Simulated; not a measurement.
# Ca3NPSr2Cl2, a composed functional: a self-consistent calculation at fixed positions

Program: an electronic-structure code (development build), plane waves with its own PAW datasets. The cell is a stack of two films. It was generated, and needn't be a real material.

## Input

Lengths are in Å, energies in eV and positions fractional. Keys for the starting density, mixing and convergence are left out.

```yaml
crystal:
  lattice:
    - [4.398095, 0.09143, -0.032664]
    - [0.09143, 4.496781, 0.011168]
    - [-0.083408, 0.028517, 11.243363]
  atoms:
    - { symbol: Ca, position: [0.374888, 0.811935, 0.111747] }
    - { symbol: Ca, position: [0.395391, 0.322129, 0.354354] }
    - { symbol: Ca, position: [0.867884, 0.312314, 0.11625] }
    - { symbol: "N", position: [0.374866, 0.300255, 0.122208] }
    - { symbol: P, position: [0.866256, 0.796346, 0.356988] }
    - { symbol: Sr, position: [0.760603, 0.439395, 0.622185] }
    - { symbol: Sr, position: [0.257639, 0.929781, 0.842547] }
    - { symbol: Cl, position: [0.257306, 0.944273, 0.615968] }
    - { symbol: Cl, position: [0.759865, 0.454363, 0.847551] }
kpoints:
  mp_grid: { grid: [4, 4, 2], shift: [0.5, 0.0, 0.5] }
magnetization:
  spin_polarized: false
scf:
  occupations: { method: gaussian, width: 0.1494 }
  lower_state_search: "off"
hamiltonian:
  pseudopotentials: { kind: paw }
  xc: { exchange: slater, correlation: lyp }
basis:
  ecutwfc: 420
```

## Result

- Free energy: -15201.4005 eV per cell, -1689.0445 eV per atom (its zero depends on the PAW datasets)
- Energy extrapolated to zero smearing: -15201.3587 eV per cell
- Valence electrons: 74
- k-points at the start of the run: 16
- Spin: not polarised

Electrons near each atom are the smooth valence density's integral over a sphere (radii in Å: Ca 1.40, N 1.02, P 1.39, Sr 1.40, Cl 1.28). The spheres may overlap, only waves up to 11 Å⁻¹ are summed, and the values aren't ionic charges.

| Atom | Electrons |
|---|---|
| Ca 1 | 8.76 |
| Ca 2 | 8.43 |
| Ca 3 | 8.79 |
| N 4 | 4.78 |
| P 5 | 4.19 |
| Sr 6 | 8.11 |
| Sr 7 | 8.13 |
| Cl 8 | 6.21 |
| Cl 9 | 6.22 |

Long-wave Fourier components of the smooth valence density, as its integral over the cell times exp(-iG·r), in electrons:

| h k l | d, Å | Re | Im |
|---|---|---|---|
| 0 0 1 | 11.242 | 6.42 | -3.09 |
| 0 0 2 | 5.621 | -4.61 | -10.1 |
| 0 1 0 | 4.494 | -3.85 | -6.90 |
| 1 0 0 | 4.395 | -6.69 | -4.88 |
| 0 1 1 | 4.181 | -4.67 | 2.87 |
| 0 1 -1 | 4.165 | 7.96 | -2.55 |
| 1 0 -1 | 4.114 | 2.83 | -7.64 |
| 1 0 1 | 4.073 | -3.84 | 2.61 |
| 0 0 3 | 3.747 | -4.94 | -8.02 |
| 0 1 2 | 3.519 | -1.95 | 1.91 |
| 0 1 -2 | 3.501 | 2.71 | -0.39 |
| 1 0 -2 | 3.488 | -0.95 | 1.18 |
| 1 0 2 | 3.437 | 2.22 | 0.36 |
| 1 1 0 | 3.209 | 6.25 | -16.7 |

This state isn't known to be the ground state.
